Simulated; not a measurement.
# Ba2DyReO6, r2SCAN: a self-consistent calculation at fixed positions

Program: an electronic-structure code (development build), plane waves with its own PAW datasets. The cell is a known structure type with other elements put in, at an estimated volume. It was generated, and needn't be a real material.

## Input

Lengths are in Å, energies in eV and positions fractional. Keys for the starting density, mixing and convergence are left out.

```yaml
crystal:
  lattice:
    - [0.0, 4.25474497, 4.25474497]
    - [4.25474497, 0.0, 4.25474497]
    - [4.25474497, 4.25474497, 0.0]
  atoms:
    - { symbol: Ba, position: [0.25, 0.25, 0.25] }
    - { symbol: Ba, position: [0.75, 0.75, 0.75] }
    - { symbol: Dy, position: [0.5, 0.5, 0.5] }
    - { symbol: Re, position: [0.0, 0.0, 0.0] }
    - { symbol: O, position: [0.75, 0.25, 0.25] }
    - { symbol: O, position: [0.25, 0.75, 0.25] }
    - { symbol: O, position: [0.25, 0.75, 0.75] }
    - { symbol: O, position: [0.75, 0.25, 0.75] }
    - { symbol: O, position: [0.25, 0.25, 0.75] }
    - { symbol: O, position: [0.75, 0.75, 0.25] }
kpoints:
  mp_grid: { grid: [4, 4, 4], shift: [0.0, 0.0, 0.0] }
magnetization:
  spin_polarized: false
scf:
  occupations: { method: cold, width: 0.0592 }
hamiltonian:
  pseudopotentials: { kind: paw }
  xc: r2scan
basis:
  ecutwfc: 500
```

## Result

- Free energy: -36845.2597 eV per cell, -3684.5260 eV per atom (its zero depends on the PAW datasets)
- Energy extrapolated to zero smearing: -36845.2603 eV per cell
- Valence electrons: 91
- k-points at the start of the run: 36 (the crystal's symmetry wasn't imposed)
- Spin: not polarised

Electrons near each atom are the smooth valence density's integral over a sphere (radii in Å: Ba 1.40, Dy 1.40, Re 1.40, O 0.95). The spheres may overlap, only waves up to 11 Å⁻¹ are summed, and the values aren't ionic charges.

| Atom | Electrons |
|---|---|
| Ba 1 | 7.33 |
| Ba 2 | 7.33 |
| Dy 3 | 18.40 |
| Re 4 | 13.42 |
| O 5 | 5.68 |
| O 6 | 5.68 |
| O 7 | 5.68 |
| O 8 | 5.68 |
| O 9 | 5.68 |
| O 10 | 5.68 |

Long-wave Fourier components of the smooth valence density, as its integral over the cell times exp(-iG·r), in electrons:

| h k l | d, Å | Re | Im |
|---|---|---|---|
| 0 0 1 | 4.913 | -4.78 | 0.00 |
| 0 1 0 | 4.913 | -4.78 | 0.00 |
| 1 0 0 | 4.913 | -4.78 | 0.00 |
| 1 1 1 | 4.913 | -4.80 | 0.00 |
| 0 1 1 | 4.255 | 25.5 | 0.00 |
| 1 0 1 | 4.255 | 25.5 | 0.00 |
| 1 1 0 | 4.255 | 25.5 | 0.00 |
| 0 1 -1 | 3.009 | 18.4 | 0.00 |
| 1 0 -1 | 3.009 | 18.4 | 0.00 |
| 1 1 2 | 3.009 | 18.4 | 0.00 |
| 1 2 1 | 3.009 | 18.4 | 0.00 |
| 1 -1 0 | 3.009 | 18.4 | 0.00 |
| 2 1 1 | 3.009 | 18.4 | 0.00 |
| 1 2 2 | 2.566 | -4.42 | 0.00 |

This state isn't known to be the ground state.
